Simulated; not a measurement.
# Ni6Nb2, r2SCAN: a self-consistent calculation at fixed positions

Program: an electronic-structure code (development build), plane waves with its own PAW datasets. The cell is strained, with displaced atoms. It was generated, and needn't be a real material.

## Input

Lengths are in Å, energies in eV and positions fractional. Keys for the starting density, mixing and convergence are left out.

```yaml
crystal:
  lattice:
    - [5.149876, -0.00545, -0.022666]
    - [-0.004538, 4.268881, 0.023228]
    - [-0.020225, 0.024891, 4.641646]
  atoms:
    - { symbol: Ni, position: [0.284269, 0.982088, 0.81976] }
    - { symbol: Ni, position: [0.792357, 0.992864, 0.859372] }
    - { symbol: Ni, position: [0.780693, 0.549556, 0.203289] }
    - { symbol: Ni, position: [0.269704, 0.4667, 0.164865] }
    - { symbol: Nb, position: [0.042099, 0.983836, 0.311144] }
    - { symbol: Nb, position: [0.491391, 0.508987, 0.659222] }
    - { symbol: Ni, position: [0.035382, 0.456558, 0.710495] }
    - { symbol: Ni, position: [0.470198, 0.029043, 0.391784] }
kpoints:
  mp_grid: { grid: [4, 4, 4], shift: [0.0, 0.0, 0.5] }
magnetization:
  spin_polarized: false
scf:
  occupations: { method: fermi_dirac }
  lower_state_search: "off"
hamiltonian:
  pseudopotentials: { kind: paw }
  xc: r2scan
basis:
  ecutwfc: 500
```

## Result

- Free energy: -44199.1398 eV per cell, -5524.8925 eV per atom (its zero depends on the PAW datasets)
- Energy extrapolated to zero smearing: -44199.0563 eV per cell
- Valence electrons: 134
- k-points at the start of the run: 32
- Spin: not polarised

Electrons near each atom are the smooth valence density's integral over a sphere (radii in Å: Ni 1.38, Nb 1.40). The spheres may overlap, only waves up to 11 Å⁻¹ are summed, and the values aren't ionic charges.

| Atom | Electrons |
|---|---|
| Ni 1 | 18.19 |
| Ni 2 | 17.82 |
| Ni 3 | 17.85 |
| Ni 4 | 18.05 |
| Nb 5 | 11.56 |
| Nb 6 | 11.57 |
| Ni 7 | 17.91 |
| Ni 8 | 18.24 |

Long-wave Fourier components of the smooth valence density, as the integral over the cell of the density times exp(-iG·r), in electrons:

| h k l | d, Å | Re | Im |
|---|---|---|---|
| 1 0 0 | 5.150 | 1.45 | -10.2 |
| 0 0 1 | 4.641 | 4.42 | 2.38 |
| 0 1 0 | 4.269 | 1.26 | -1.58 |
| 1 0 -1 | 3.463 | 6.88 | -4.60 |
| 1 0 1 | 3.433 | 13.1 | 11.8 |
| 1 -1 0 | 3.290 | -5.33 | -0.85 |
| 1 1 0 | 3.283 | -20.1 | -0.56 |
| 0 1 1 | 3.159 | -0.14 | 16.9 |
| 0 1 -1 | 3.125 | -4.30 | -10.4 |
| 1 -1 -1 | 2.702 | 21.9 | 17.2 |
| 1 1 1 | 2.684 | 8.51 | 9.54 |
| 1 1 -1 | 2.677 | 4.89 | 3.32 |
| 1 -1 1 | 2.667 | -1.36 | -1.70 |
| 2 0 0 | 2.575 | -12.6 | 16.5 |

This state isn't known to be the ground state. Spin polarisation was switched off, and a magnetic state may lie much lower.
